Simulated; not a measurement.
# Sm2Cl4, r2SCAN: a self-consistent calculation at fixed positions

Program: an electronic-structure code (development build), plane waves with its own PAW datasets. The cell is a known structure type with other elements put in, at an estimated volume. It was generated, and needn't be a real material.

## Input

Lengths are in Å, energies in eV and positions fractional. Keys for the starting density, mixing and convergence are left out.

```yaml
crystal:
  lattice:
    - [3.40545108, 3.40545108, 0.0]
    - [-3.40545108, 3.40545108, 0.0]
    - [0.0, 0.0, 6.81090216]
  atoms:
    - { symbol: Sm, position: [0.0, 0.0, 0.0], spin: 6.0 }
    - { symbol: Sm, position: [0.5, 0.5, 0.5], spin: 6.0 }
    - { symbol: Cl, position: [0.5, 0.0, 0.25] }
    - { symbol: Cl, position: [0.0, 0.5, 0.75] }
    - { symbol: Cl, position: [0.5, 0.0, 0.75] }
    - { symbol: Cl, position: [0.0, 0.5, 0.25] }
kpoints:
  mp_grid: { grid: [4, 4, 3], shift: [0.5, 0.5, 0.5] }
magnetization:
  spin_polarized: true
scf:
  occupations: { method: fermi_dirac }
hamiltonian:
  pseudopotentials: { kind: paw }
  xc: r2scan
basis:
  ecutwfc: 500
```

## Result

- Free energy: -20866.8261 eV per cell, -3477.8044 eV per atom (its zero depends on the PAW datasets)
- Energy extrapolated to zero smearing: -20866.8116 eV per cell
- Valence electrons: 60
- k-points at the start of the run: 6
- Spin: collinear
- Total spin moment of the cell: about 12.0 μB

Electrons near each atom are the smooth valence density's integral over a sphere (radii in Å: Sm 1.40, Cl 1.28). The spheres may overlap, only waves up to 11 Å⁻¹ are summed, and the values aren't ionic charges. The spin moments are the program's own, from other spheres that don't overlap.

| Atom | Electrons | Spin moment, μB |
|---|---|---|
| Sm 1 | 13.76 | 5.86 |
| Sm 2 | 13.76 | 5.86 |
| Cl 3 | 6.30 | -0.02 |
| Cl 4 | 6.30 | -0.02 |
| Cl 5 | 6.30 | -0.02 |
| Cl 6 | 6.30 | -0.02 |

Long-wave Fourier components of the smooth valence density, as the integral over the cell of the density times exp(-iG·r), in electrons:

| h k l | d, Å | Re | Im |
|---|---|---|---|
| 0 1 1 | 3.932 | 21.8 | 0.00 |
| 0 1 -1 | 3.932 | 21.8 | 0.00 |
| 1 0 1 | 3.932 | 21.8 | 0.00 |
| 1 0 -1 | 3.932 | 21.8 | 0.00 |
| 0 0 2 | 3.405 | 3.02 | 0.00 |
| 1 1 0 | 3.405 | 3.02 | 0.00 |
| 1 -1 0 | 3.405 | 3.02 | 0.00 |
| 0 2 0 | 2.408 | 23.5 | 0.00 |
| 1 1 2 | 2.408 | 23.5 | 0.00 |
| 1 1 -2 | 2.408 | 23.5 | 0.00 |
| 1 -1 2 | 2.408 | 23.5 | 0.00 |
| 1 -1 -2 | 2.408 | 23.5 | 0.00 |
| 2 0 0 | 2.408 | 23.5 | 0.00 |
| 1 2 1 | 2.054 | 11.1 | 0.00 |

This state isn't known to be the ground state. An open f shell has many self-consistent states, and a run often ends in a higher one.
